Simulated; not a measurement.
# BGeSc3, PBE: a self-consistent calculation at fixed positions

Program: an electronic-structure code (development build), plane waves with its own PAW datasets. The cell is a known structure type with other elements put in, then strained and with its atoms displaced. It was generated, and needn't be a real material.

## Input

Lengths are in Å, energies in eV and positions fractional. Keys for the starting density, mixing and convergence are left out.

```yaml
crystal:
  lattice:
    - [4.308347, -0.052382, -0.150953]
    - [-0.052382, 4.544475, 0.117153]
    - [-0.150953, 0.117153, 4.522893]
  atoms:
    - { symbol: B, position: [0.478728, 0.515955, 0.496953] }
    - { symbol: Ge, position: [0.008243, 0.00859, 0.019612] }
    - { symbol: Sc, position: [0.985654, 0.524827, 0.501375] }
    - { symbol: Sc, position: [0.514747, 0.99951, 0.460696] }
    - { symbol: Sc, position: [0.520592, 0.496875, 0.00565] }
kpoints:
  mp_grid: { grid: [4, 4, 4], shift: [0.5, 0.5, 0.0] }
magnetization:
  spin_polarized: false
scf:
  occupations: { method: fermi_dirac }
  lower_state_search: "off"
hamiltonian:
  pseudopotentials: { kind: paw }
  xc: pbe
basis:
  ecutwfc: 420
```

## Result

- Free energy: -10860.3208 eV per cell, -2172.0642 eV per atom (its zero depends on the PAW datasets)
- Energy extrapolated to zero smearing: -10860.2983 eV per cell
- Valence electrons: 50
- k-points at the start of the run: 32
- Spin: not polarised

Electrons near each atom are the smooth valence density's integral over a sphere (radii in Å: B 1.15, Ge 1.40, Sc 1.40). The spheres may overlap, only waves up to 11 Å⁻¹ are summed, and the values aren't ionic charges.

| Atom | Electrons |
|---|---|
| B 1 | 3.16 |
| Ge 2 | 12.89 |
| Sc 3 | 9.89 |
| Sc 4 | 9.75 |
| Sc 5 | 9.75 |

Long-wave Fourier components of the smooth valence density, as its integral over the cell times exp(-iG·r), in electrons:

| h k l | d, Å | Re | Im |
|---|---|---|---|
| 0 1 0 | 4.539 | 1.10 | 0.78 |
| 0 0 1 | 4.511 | 1.14 | -3.77 |
| 1 0 0 | 4.300 | 1.13 | 1.64 |
| 0 1 1 | 3.283 | 5.25 | -4.66 |
| 1 0 -1 | 3.223 | 4.84 | -1.36 |
| 1 -1 0 | 3.155 | 5.26 | -1.53 |
| 0 1 -1 | 3.122 | 5.21 | 0.72 |
| 1 1 0 | 3.089 | 5.01 | -0.72 |
| 1 0 1 | 3.013 | 4.84 | 0.04 |
| 1 -1 -1 | 2.695 | 24.5 | -0.27 |
| 1 1 -1 | 2.566 | 23.7 | -2.38 |
| 1 1 1 | 2.532 | 23.4 | -2.35 |
| 1 -1 1 | 2.488 | 23.1 | -0.23 |
| 0 2 0 | 2.270 | 22.8 | -2.34 |

This state isn't known to be the ground state.
